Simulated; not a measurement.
# I2Sn2Br2, LDA: a self-consistent calculation at fixed positions

Program: an electronic-structure code (development build), plane waves with its own PAW datasets. The cell is a known structure type with other elements put in, at an estimated volume. It was generated, and needn't be a real material.

## Input

Lengths are in Å, energies in eV and positions fractional. Keys for the starting density, mixing and convergence are left out.

```yaml
crystal:
  lattice:
    - [4.375413, 0.0, 0.0]
    - [0.0, 3.902103, 0.0]
    - [0.0, 0.0, 9.346245]
  atoms:
    - { symbol: I, position: [0.0, 0.5, 0.113] }
    - { symbol: I, position: [0.5, 0.0, 0.887] }
    - { symbol: Sn, position: [0.0, 0.0, 0.98] }
    - { symbol: Sn, position: [0.5, 0.5, 0.02] }
    - { symbol: Br, position: [0.0, 0.0, 0.336] }
    - { symbol: Br, position: [0.5, 0.5, 0.664] }
kpoints:
  mp_grid: { grid: [4, 5, 2], shift: [0.0, 0.5, 0.0] }
magnetization:
  spin_polarized: false
scf:
  occupations: { method: fermi_dirac }
  lower_state_search: "off"
hamiltonian:
  pseudopotentials: { kind: paw }
  xc: lda
basis:
  ecutwfc: 420
```

## Result

- Free energy: -31837.9003 eV per cell, -5306.3167 eV per atom (its zero depends on the PAW datasets)
- Energy extrapolated to zero smearing: -31837.8953 eV per cell
- Valence electrons: 76
- k-points at the start of the run: 18
- Spin: not polarised

Electrons near each atom are the smooth valence density's integral over a sphere (radii in Å: I 1.40, Sn 1.40, Br 1.40). The spheres may overlap, only waves up to 11 Å⁻¹ are summed, and the values aren't ionic charges.

| Atom | Electrons |
|---|---|
| I 1 | 16.03 |
| I 2 | 16.03 |
| Sn 3 | 13.73 |
| Sn 4 | 13.73 |
| Br 5 | 6.07 |
| Br 6 | 6.07 |

Long-wave Fourier components of the smooth valence density, as its integral over the cell times exp(-iG·r), in electrons:

| h k l | d, Å | Re | Im |
|---|---|---|---|
| 0 0 1 | 9.346 | 43.2 | 0.00 |
| 0 0 2 | 4.673 | 20.4 | 0.00 |
| 1 0 1 | 3.963 | 0.00 | -20.6 |
| 1 0 -1 | 3.963 | 0.00 | 20.6 |
| 0 1 1 | 3.601 | 0.00 | 10.7 |
| 0 1 -1 | 3.601 | 0.00 | -10.7 |
| 1 0 2 | 3.194 | 0.00 | -11.0 |
| 1 0 -2 | 3.194 | 0.00 | 11.0 |
| 0 0 3 | 3.115 | 11.1 | 0.00 |
| 0 1 2 | 2.995 | 0.00 | 28.9 |
| 0 1 -2 | 2.995 | 0.00 | -28.9 |
| 1 1 0 | 2.912 | 1.71 | 0.00 |
| 1 -1 0 | 2.912 | 1.71 | 0.00 |
| 1 1 1 | 2.780 | -1.60 | 0.00 |

This state isn't known to be the ground state.
